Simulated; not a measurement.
# BaSiGa, r2SCAN: a self-consistent calculation at fixed positions

Program: an electronic-structure code (development build), plane waves with its own PAW datasets. The cell is a crystal's, with a point defect. It was generated, and needn't be a real material.

## Input

Lengths are in Å, energies in eV and positions fractional. Keys for the starting density, mixing and convergence are left out.

```yaml
crystal:
  lattice:
    - [4.283977, -0.023555, 0.0317]
    - [-2.162388, 3.574633, 0.002815]
    - [0.038839, 0.026406, 5.162869]
  atoms:
    - { symbol: Ba, position: [0.989299, 0.990283, 0.018977] }
    - { symbol: Si, position: [0.311138, 0.65826, 0.4536] }
    - { symbol: Ga, position: [0.680215, 0.351594, 0.542588] }
kpoints:
  mp_grid: { grid: [5, 5, 4], shift: [0.0, 0.0, 0.5] }
magnetization:
  spin_polarized: false
scf:
  occupations: { method: fermi_dirac }
  lower_state_search: "off"
hamiltonian:
  pseudopotentials: { kind: paw }
  xc: r2scan
basis:
  ecutwfc: 500
```

## Result

- Free energy: -10395.2481 eV per cell, -3465.0827 eV per atom (its zero depends on the PAW datasets)
- Energy extrapolated to zero smearing: -10395.2247 eV per cell
- Valence electrons: 27
- k-points at the start of the run: 50
- Spin: not polarised

Electrons near each atom are the smooth valence density's integral over a sphere (radii in Å: Ba 1.40, Si 1.40, Ga 1.40). The spheres may overlap, only waves up to 11 Å⁻¹ are summed, and the values aren't ionic charges.

| Atom | Electrons |
|---|---|
| Ba 1 | 7.41 |
| Si 2 | 3.33 |
| Ga 3 | 12.21 |

Long-wave Fourier components of the smooth valence density, as the integral over the cell of the density times exp(-iG·r), in electrons:

| h k l | d, Å | Re | Im |
|---|---|---|---|
| 0 0 1 | 5.162 | -6.91 | 1.43 |
| 1 -1 0 | 3.690 | -1.14 | -7.41 |
| 1 0 0 | 3.653 | -0.33 | 7.79 |
| 0 1 0 | 3.562 | -2.37 | -6.32 |
| 1 -1 1 | 3.012 | 10.6 | 5.56 |
| 1 0 1 | 3.008 | 5.04 | -8.08 |
| 1 -1 -1 | 2.991 | 5.70 | 8.26 |
| 1 0 -1 | 2.957 | 9.81 | -5.46 |
| 0 1 1 | 2.947 | 11.2 | 4.72 |
| 0 1 -1 | 2.918 | 6.68 | 7.98 |
| 0 0 2 | 2.581 | 9.80 | -4.49 |
| 2 -1 0 | 2.142 | 8.64 | -0.29 |
| 1 0 2 | 2.126 | 2.07 | 6.91 |
| 1 -1 2 | 2.123 | -5.00 | -4.03 |

This state isn't known to be the ground state.
